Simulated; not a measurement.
# TmPd2Si2, RPBE +U: a self-consistent calculation at fixed positions

Program: an electronic-structure code (development build), plane waves with its own PAW datasets. The cell is a slab in vacuum. It was generated, and needn't be a real material.

## Input

Lengths are in Å, energies in eV and positions fractional. Keys for the starting density, mixing and convergence are left out.

```yaml
crystal:
  lattice:
    - [4.205435, 0.0, 0.0]
    - [0.134161, 4.262596, 0.0]
    - [0.0, 0.0, 20.72459778]
  atoms:
    - { symbol: Tm, position: [0.419964, 0.438305, 0.58985935], spin: 2.0 }
    - { symbol: Pd, position: [0.929507, 0.441685, 0.47455702], spin: 1.0 }
    - { symbol: Pd, position: [0.431879, 0.946393, 0.47204476], spin: 1.0 }
    - { symbol: Si, position: [0.442557, 0.431514, 0.41014065] }
    - { symbol: Si, position: [0.937966, 0.942275, 0.53097082] }
kpoints:
  mp_grid: { grid: [4, 4, 1], shift: [0.5, 0.0, 0.0] }
magnetization:
  spin_polarized: true
scf:
  occupations: { method: fermi_dirac }
hamiltonian:
  pseudopotentials: { kind: paw }
  xc: rpbe
  hubbard:
    projectors: all-electron-ortho-atomic
    sites: [{ species: Tm, l: f, u_eff: 4.92 }]
efield:
  axis: 3
  dipole_correction: true
  amplitude: 0.164
basis:
  ecutwfc: 420
```

## Result

- Free energy: -28163.2513 eV per cell, -5632.6503 eV per atom (its zero depends on the PAW datasets)
- Energy extrapolated to zero smearing: -28163.1841 eV per cell
- Valence electrons: 67
- k-points at the start of the run: 8
- Spin: collinear
- Total spin moment of the cell: about 1.0 μB

Electrons near each atom are the smooth valence density's integral over a sphere (radii in Å: Tm 1.40, Pd 1.40, Si 1.40). The spheres may overlap, only waves up to 11 Å⁻¹ are summed, and the values aren't ionic charges. The spin moments are the program's own, from other spheres that don't overlap.

| Atom | Electrons | Spin moment, μB |
|---|---|---|
| Tm 1 | 20.86 | 1.02 |
| Pd 2 | 17.48 | 0.00 |
| Pd 3 | 17.46 | 0.00 |
| Si 4 | 3.19 | 0.00 |
| Si 5 | 3.54 | 0.00 |

Eigenvalues of the Hubbard occupation matrices (spin up; spin down):

- Tm 1 4f: 0.99 1.00 1.00 1.00 1.00 1.00 1.00; 0.00 0.99 0.99 0.99 1.00 1.00 1.00

Long-wave Fourier components of the smooth valence density, as its integral over the cell times exp(-iG·r), in electrons:

| h k l | d, Å | Re | Im |
|---|---|---|---|
| 0 0 1 | 20.725 | -61.5 | 4.81 |
| 0 0 2 | 10.362 | 47.0 | -6.61 |
| 0 0 3 | 6.908 | -28.6 | 3.70 |
| 0 0 4 | 5.181 | 11.9 | 3.79 |
| 0 1 0 | 4.263 | -16.8 | -7.46 |
| 1 0 0 | 4.203 | -16.1 | -8.56 |
| 0 1 1 | 4.175 | 17.0 | -1.66 |
| 0 1 -1 | 4.175 | 10.7 | 14.2 |
| 0 0 5 | 4.145 | -0.64 | -14.0 |
| 1 0 1 | 4.120 | 17.4 | 0.10 |
| 1 0 -1 | 4.120 | 9.14 | 14.0 |
| 0 1 2 | 3.942 | -11.5 | 10.2 |
| 0 1 -2 | 3.942 | -1.09 | -16.3 |
| 1 0 2 | 3.895 | -12.7 | 8.44 |

This state isn't known to be the ground state. An open f shell has many self-consistent states, and a run often ends in a higher one.
